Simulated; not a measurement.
# Cu6P2, PBE: a self-consistent calculation at fixed positions

Program: an electronic-structure code (development build), plane waves with its own PAW datasets. The cell is strained, with displaced atoms. It was generated, and needn't be a real material.

## Input

Lengths are in Å, energies in eV and positions fractional. Keys for the starting density, mixing and convergence are left out.

```yaml
crystal:
  lattice:
    - [4.101609, 0.022467, 0.007467]
    - [-2.031347, 3.443968, -0.027349]
    - [0.013114, -0.047886, 7.007264]
  atoms:
    - { symbol: Cu, position: [0.967012, 0.973448, 0.201287] }
    - { symbol: Cu, position: [0.040816, 0.047935, 0.790765] }
    - { symbol: P, position: [0.36002, 0.6854, 0.300079] }
    - { symbol: P, position: [0.631544, 0.297509, 0.714345] }
    - { symbol: Cu, position: [0.353569, 0.680228, 0.564234] }
    - { symbol: Cu, position: [0.69651, 0.37905, 0.427026] }
    - { symbol: Cu, position: [0.309379, 0.696712, 0.966916] }
    - { symbol: Cu, position: [0.656114, 0.352592, 0.056282] }
kpoints:
  mp_grid: { grid: [5, 5, 3], shift: [0.0, 0.5, 0.0] }
magnetization:
  spin_polarized: false
scf:
  occupations: { method: fermi_dirac, width: 0.0106 }
  lower_state_search: "off"
hamiltonian:
  pseudopotentials: { kind: paw }
  xc: pbe
basis:
  ecutwfc: 420
```

## Result

- Free energy: -41260.4543 eV per cell, -5157.5568 eV per atom (its zero depends on the PAW datasets)
- Energy extrapolated to zero smearing: -41260.4539 eV per cell
- Valence electrons: 124
- k-points at the start of the run: 38
- Spin: not polarised

Electrons near each atom are the smooth valence density's integral over a sphere (radii in Å: Cu 1.40, P 1.39). The spheres may overlap, only waves up to 11 Å⁻¹ are summed, and the values aren't ionic charges.

| Atom | Electrons |
|---|---|
| Cu 1 | 18.77 |
| Cu 2 | 18.77 |
| P 3 | 5.65 |
| P 4 | 5.17 |
| Cu 5 | 19.29 |
| Cu 6 | 19.12 |
| Cu 7 | 18.76 |
| Cu 8 | 18.81 |

Long-wave Fourier components of the smooth valence density, as its integral over the cell times exp(-iG·r), in electrons:

| h k l | d, Å | Re | Im |
|---|---|---|---|
| 0 0 1 | 7.007 | 9.57 | -3.07 |
| 1 0 0 | 3.544 | -1.74 | -0.08 |
| 1 -1 0 | 3.510 | -1.73 | -3.60 |
| 0 0 2 | 3.503 | 16.0 | -3.64 |
| 0 1 0 | 3.455 | -3.69 | 3.47 |
| 1 0 -1 | 3.167 | -13.4 | -3.88 |
| 1 0 1 | 3.158 | 30.1 | -3.23 |
| 1 -1 1 | 3.151 | -9.83 | -4.04 |
| 1 -1 -1 | 3.125 | 19.6 | -2.96 |
| 0 1 -1 | 3.116 | 17.2 | -5.40 |
| 0 1 1 | 3.082 | 3.93 | 3.16 |
| 1 0 -2 | 2.496 | -37.5 | -5.84 |
| 1 -1 2 | 2.492 | -36.1 | -4.01 |
| 1 0 2 | 2.487 | -40.0 | 1.93 |

This state isn't known to be the ground state.
